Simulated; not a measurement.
# K3Br3, a composed functional: a self-consistent calculation at fixed positions

Program: an electronic-structure code (development build), plane waves with its own PAW datasets. The cell is strained, with displaced atoms. It was generated, and needn't be a real material.

## Input

Lengths are in Å, energies in eV and positions fractional. Keys for the starting density, mixing and convergence are left out.

```yaml
crystal:
  lattice:
    - [2.369559, 4.037436, -0.018701]
    - [-4.681236, -0.03343, 0.056093]
    - [-0.154139, 0.029653, 12.55064]
  atoms:
    - { symbol: K, position: [0.98839, 0.96074, 0.43727] }
    - { symbol: K, position: [0.948488, 0.983783, 0.768278] }
    - { symbol: K, position: [0.002517, 0.008472, 0.085396] }
    - { symbol: Br, position: [0.642304, 0.263267, 0.606923] }
    - { symbol: Br, position: [0.709721, 0.297973, 0.936411] }
    - { symbol: Br, position: [0.643213, 0.313581, 0.262734] }
kpoints:
  mp_grid: { grid: [5, 5, 2], shift: [0.0, 0.0, 0.5] }
magnetization:
  spin_polarized: false
scf:
  occupations: { method: fermi_dirac }
  lower_state_search: "off"
hamiltonian:
  pseudopotentials: { kind: paw }
  xc: { exchange: { rpbe: 0.18, rpw86: 0.82 }, correlation: lyp }
basis:
  ecutwfc: 420
```

## Result

- Free energy: -13111.8061 eV per cell, -2185.3010 eV per atom (its zero depends on the PAW datasets)
- Energy extrapolated to zero smearing: -13111.8061 eV per cell
- Valence electrons: 48
- k-points at the start of the run: 25
- Spin: not polarised

Electrons near each atom are the smooth valence density's integral over a sphere (radii in Å: K 1.40, Br 1.40). The spheres may overlap, only waves up to 11 Å⁻¹ are summed, and the values aren't ionic charges.

| Atom | Electrons |
|---|---|
| K 1 | 7.79 |
| K 2 | 7.82 |
| K 3 | 7.82 |
| Br 4 | 6.07 |
| Br 5 | 6.09 |
| Br 6 | 6.05 |

Long-wave Fourier components of the smooth valence density, as its integral over the cell times exp(-iG·r), in electrons:

| h k l | d, Å | Re | Im |
|---|---|---|---|
| 0 0 1 | 12.548 | 0.83 | 0.91 |
| 0 0 2 | 6.274 | 1.14 | -0.15 |
| 0 0 3 | 4.183 | -0.04 | -5.27 |
| 1 -1 0 | 4.070 | 9.37 | -8.85 |
| 1 0 0 | 4.020 | 11.8 | 13.5 |
| 0 1 0 | 4.019 | 15.1 | -10.9 |
| 1 -1 -1 | 3.893 | 2.26 | 2.68 |
| 0 1 1 | 3.854 | -0.17 | -0.11 |
| 1 -1 1 | 3.851 | -3.00 | 1.04 |
| 1 0 1 | 3.834 | -0.56 | 1.50 |
| 1 0 -1 | 3.823 | 3.73 | -0.20 |
| 0 1 -1 | 3.802 | -0.37 | -3.23 |
| 1 -1 -2 | 3.444 | 0.18 | -0.85 |
| 0 1 2 | 3.421 | -0.20 | -0.18 |

This state isn't known to be the ground state.
